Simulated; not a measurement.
# Ru4Er4Ge4, PBE: a self-consistent calculation at fixed positions

Program: an electronic-structure code (development build), plane waves with its own PAW datasets. The cell is strained, with displaced atoms. It was generated, and needn't be a real material.

## Input

Lengths are in Å, energies in eV and positions fractional. Keys for the starting density, mixing and convergence are left out.

```yaml
crystal:
  lattice:
    - [6.646617, 0.045527, 0.132016]
    - [0.02838, 4.427979, 0.025768]
    - [0.138063, 0.043232, 7.073401]
  atoms:
    - { symbol: Ru, position: [0.362208, 0.270965, 0.466131] }
    - { symbol: Ru, position: [0.124536, 0.713757, 0.931902] }
    - { symbol: Ru, position: [0.804453, 0.241315, 0.115306] }
    - { symbol: Ru, position: [0.631561, 0.719661, 0.548112] }
    - { symbol: Er, position: [0.044631, 0.239602, 0.680538] }
    - { symbol: Er, position: [0.477832, 0.779444, 0.197863] }
    - { symbol: Er, position: [0.516663, 0.263889, 0.808441] }
    - { symbol: Er, position: [0.037748, 0.687583, 0.323302] }
    - { symbol: Ge, position: [0.208946, 0.261716, 0.123936] }
    - { symbol: Ge, position: [0.313804, 0.690418, 0.589109] }
    - { symbol: Ge, position: [0.763695, 0.262062, 0.427188] }
    - { symbol: Ge, position: [0.788226, 0.674505, 0.903098] }
kpoints:
  mp_grid: { grid: [3, 4, 3], shift: [0.5, 0.5, 0.5] }
magnetization:
  spin_polarized: false
scf:
  occupations: { method: fermi_dirac }
  lower_state_search: "off"
hamiltonian:
  pseudopotentials: { kind: paw }
  xc: pbe
basis:
  ecutwfc: 420
```

## Result

- Free energy: -89039.9202 eV per cell, -7419.9934 eV per atom (its zero depends on the PAW datasets)
- Energy extrapolated to zero smearing: -89038.8744 eV per cell
- Valence electrons: 208
- k-points at the start of the run: 18
- Spin: not polarised

Electrons near each atom are the smooth valence density's integral over a sphere (radii in Å: Ru 1.40, Er 1.40, Ge 1.40). The spheres may overlap, only waves up to 11 Å⁻¹ are summed, and the values aren't ionic charges.

| Atom | Electrons |
|---|---|
| Ru 1 | 15.77 |
| Ru 2 | 15.36 |
| Ru 3 | 15.33 |
| Ru 4 | 15.61 |
| Er 5 | 20.33 |
| Er 6 | 20.21 |
| Er 7 | 20.28 |
| Er 8 | 20.35 |
| Ge 9 | 13.27 |
| Ge 10 | 14.31 |
| Ge 11 | 13.68 |
| Ge 12 | 13.42 |

Long-wave Fourier components of the smooth valence density, as its integral over the cell times exp(-iG·r), in electrons:

| h k l | d, Å | Re | Im |
|---|---|---|---|
| 0 0 1 | 7.069 | -10.5 | -2.94 |
| 1 0 0 | 6.642 | -2.64 | -6.83 |
| 1 0 1 | 4.938 | 8.30 | 2.11 |
| 1 0 -1 | 4.748 | 8.23 | 8.41 |
| 0 1 0 | 4.428 | -21.5 | -4.03 |
| 0 1 1 | 3.772 | 22.1 | -0.58 |
| 0 1 -1 | 3.733 | -14.0 | 6.29 |
| 1 1 0 | 3.706 | -0.80 | -0.83 |
| 1 -1 0 | 3.662 | -10.6 | 3.60 |
| 0 0 2 | 3.534 | -1.99 | -4.76 |
| 1 1 1 | 3.326 | -7.73 | 5.05 |
| 2 0 0 | 3.321 | 11.0 | -9.53 |
| 1 -1 1 | 3.268 | 4.62 | 6.55 |
| 1 1 -1 | 3.241 | -0.90 | 4.67 |

This state isn't known to be the ground state.
